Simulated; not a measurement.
# Nb6In2, r2SCAN: a self-consistent calculation at fixed positions

Program: an electronic-structure code (development build), plane waves with its own PAW datasets. The cell is strained, with displaced atoms. It was generated, and needn't be a real material.

## Input

Lengths are in Å, energies in eV and positions fractional. Keys for the starting density, mixing and convergence are left out.

```yaml
crystal:
  lattice:
    - [5.336609, 0.056342, 0.027538]
    - [0.056342, 5.428397, -0.041324]
    - [0.027538, -0.041324, 5.274845]
  atoms:
    - { symbol: Nb, position: [0.2516, 0.005446, 0.494055] }
    - { symbol: Nb, position: [0.506753, 0.792159, 0.036114] }
    - { symbol: Nb, position: [0.715853, 0.988642, 0.511799] }
    - { symbol: Nb, position: [0.494755, 0.283759, 0.971024] }
    - { symbol: Nb, position: [0.980411, 0.494952, 0.7697] }
    - { symbol: Nb, position: [0.984579, 0.514964, 0.252843] }
    - { symbol: In, position: [0.006198, 0.9878, 0.002344] }
    - { symbol: In, position: [0.527188, 0.518502, 0.472219] }
kpoints:
  mp_grid: { grid: [4, 4, 4], shift: [0.0, 0.5, 0.0] }
magnetization:
  spin_polarized: false
scf:
  occupations: { method: fermi_dirac, width: 0.0617 }
  lower_state_search: "off"
hamiltonian:
  pseudopotentials: { kind: paw }
  xc: r2scan
basis:
  ecutwfc: 500
```

## Result

- Free energy: -38604.9040 eV per cell, -4825.6130 eV per atom (its zero depends on the PAW datasets)
- Energy extrapolated to zero smearing: -38604.8479 eV per cell
- Valence electrons: 104
- k-points at the start of the run: 32
- Spin: not polarised

Electrons near each atom are the smooth valence density's integral over a sphere (radii in Å: Nb 1.40, In 1.40). The spheres may overlap, only waves up to 11 Å⁻¹ are summed, and the values aren't ionic charges.

| Atom | Electrons |
|---|---|
| Nb 1 | 11.38 |
| Nb 2 | 11.41 |
| Nb 3 | 11.44 |
| Nb 4 | 11.31 |
| Nb 5 | 11.37 |
| Nb 6 | 11.41 |
| In 7 | 11.81 |
| In 8 | 11.88 |

Long-wave Fourier components of the smooth valence density, as its integral over the cell times exp(-iG·r), in electrons:

| h k l | d, Å | Re | Im |
|---|---|---|---|
| 0 1 0 | 5.427 | 0.62 | 3.01 |
| 1 0 0 | 5.335 | -2.33 | 3.58 |
| 0 0 1 | 5.274 | 0.86 | -2.18 |
| 1 1 0 | 3.845 | -3.07 | -3.70 |
| 0 1 -1 | 3.812 | -4.14 | -1.84 |
| 1 0 1 | 3.771 | 3.34 | 0.10 |
| 1 -1 0 | 3.765 | 0.44 | -3.97 |
| 0 1 1 | 3.753 | 5.08 | 0.06 |
| 1 0 -1 | 3.731 | 4.82 | -3.03 |
| 1 1 -1 | 3.112 | 4.06 | 3.62 |
| 1 1 1 | 3.102 | -1.72 | 2.19 |
| 1 -1 1 | 3.091 | 1.57 | -1.44 |
| 1 -1 -1 | 3.038 | -0.88 | 0.46 |
| 0 2 0 | 2.713 | 26.7 | 4.64 |

This state isn't known to be the ground state.
